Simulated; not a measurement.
# Cu2Ti2S4, r2SCAN +U: a self-consistent calculation at fixed positions

Program: an electronic-structure code (development build), plane waves with its own PAW datasets. The cell is a known structure type with other elements put in, at an estimated volume. It was generated, and needn't be a real material.

## Input

Lengths are in Å, energies in eV and positions fractional. Keys for the starting density, mixing and convergence are left out.

```yaml
crystal:
  lattice:
    - [1.760559, 3.04938, 0.0]
    - [5.281677, -3.04938, 0.0]
    - [0.0, -2.032917, 6.303794]
  atoms:
    - { symbol: Cu, position: [0.22215, 0.92595, 0.4443] }
    - { symbol: Cu, position: [0.72215, 0.42595, 0.4443] }
    - { symbol: Ti, position: [0.0, 0.0, 0.0] }
    - { symbol: Ti, position: [0.5, 0.5, 0.0] }
    - { symbol: S, position: [0.39855, 0.86715, 0.7971] }
    - { symbol: S, position: [0.89855, 0.36715, 0.7971] }
    - { symbol: S, position: [0.11375, 0.62875, 0.2275] }
    - { symbol: S, position: [0.61375, 0.12875, 0.2275] }
kpoints:
  mp_grid: { grid: [5, 3, 3], shift: [0.0, 0.5, 0.0] }
magnetization:
  spin_polarized: true
scf:
  occupations: { method: fermi_dirac, width: 0.026 }
hamiltonian:
  pseudopotentials: { kind: paw }
  xc: r2scan
  hubbard:
    projectors: all-electron-ortho-atomic
    sites:
      - { species: Cu, l: d, u_eff: 4.71 }
      - { species: Ti, l: d, u_eff: 5.03 }
    double_counting: amf
total_charge: -1
basis:
  ecutwfc: 500
```

## Result

- Free energy: -21894.8920 eV per cell, -2736.8615 eV per atom (its zero depends on the PAW datasets)
- Energy extrapolated to zero smearing: -21894.8920 eV per cell
- Valence electrons: 87
- k-points at the start of the run: 23 (the crystal's symmetry wasn't imposed)
- Spin: collinear
- Total spin moment of the cell: about -1.0 μB

Electrons near each atom are the smooth valence density's integral over a sphere (radii in Å: Cu 1.40, Ti 1.40, S 1.32). The spheres may overlap, only waves up to 11 Å⁻¹ are summed, and the values aren't ionic charges. The spin moments are the program's own, from other spheres that don't overlap.

| Atom | Electrons | Spin moment, μB |
|---|---|---|
| Cu 1 | 18.65 | -0.01 |
| Cu 2 | 18.65 | -0.02 |
| Ti 3 | 11.31 | -0.01 |
| Ti 4 | 11.17 | -0.62 |
| S 5 | 5.70 | -0.02 |
| S 6 | 5.69 | -0.04 |
| S 7 | 5.65 | -0.04 |
| S 8 | 5.66 | -0.02 |

Long-wave Fourier components of the smooth valence density, as its integral over the cell times exp(-iG·r), in electrons:

| h k l | d, Å | Re | Im |
|---|---|---|---|
| 0 0 1 | 6.304 | -8.01 | -12.4 |
| 0 1 0 | 6.021 | 0.08 | 0.01 |
| 0 1 1 | 4.748 | 0.08 | 0.00 |
| 0 1 -1 | 4.044 | 0.12 | 0.00 |
| 1 0 0 | 3.391 | 0.12 | 0.00 |
| 1 0 -1 | 3.391 | 0.09 | 0.00 |
| 0 0 2 | 3.152 | 27.7 | 20.9 |
| 1 -1 -1 | 3.010 | 31.4 | 23.4 |
| 0 2 0 | 3.010 | 31.3 | 23.4 |
| 1 1 0 | 3.010 | 31.4 | -23.4 |
| 0 1 2 | 2.995 | 0.19 | -0.01 |
| 1 -1 0 | 2.902 | -3.94 | -27.1 |
| 0 2 1 | 2.902 | -3.96 | -27.1 |
| 1 1 -1 | 2.902 | -3.85 | 27.1 |

This state isn't known to be the ground state.
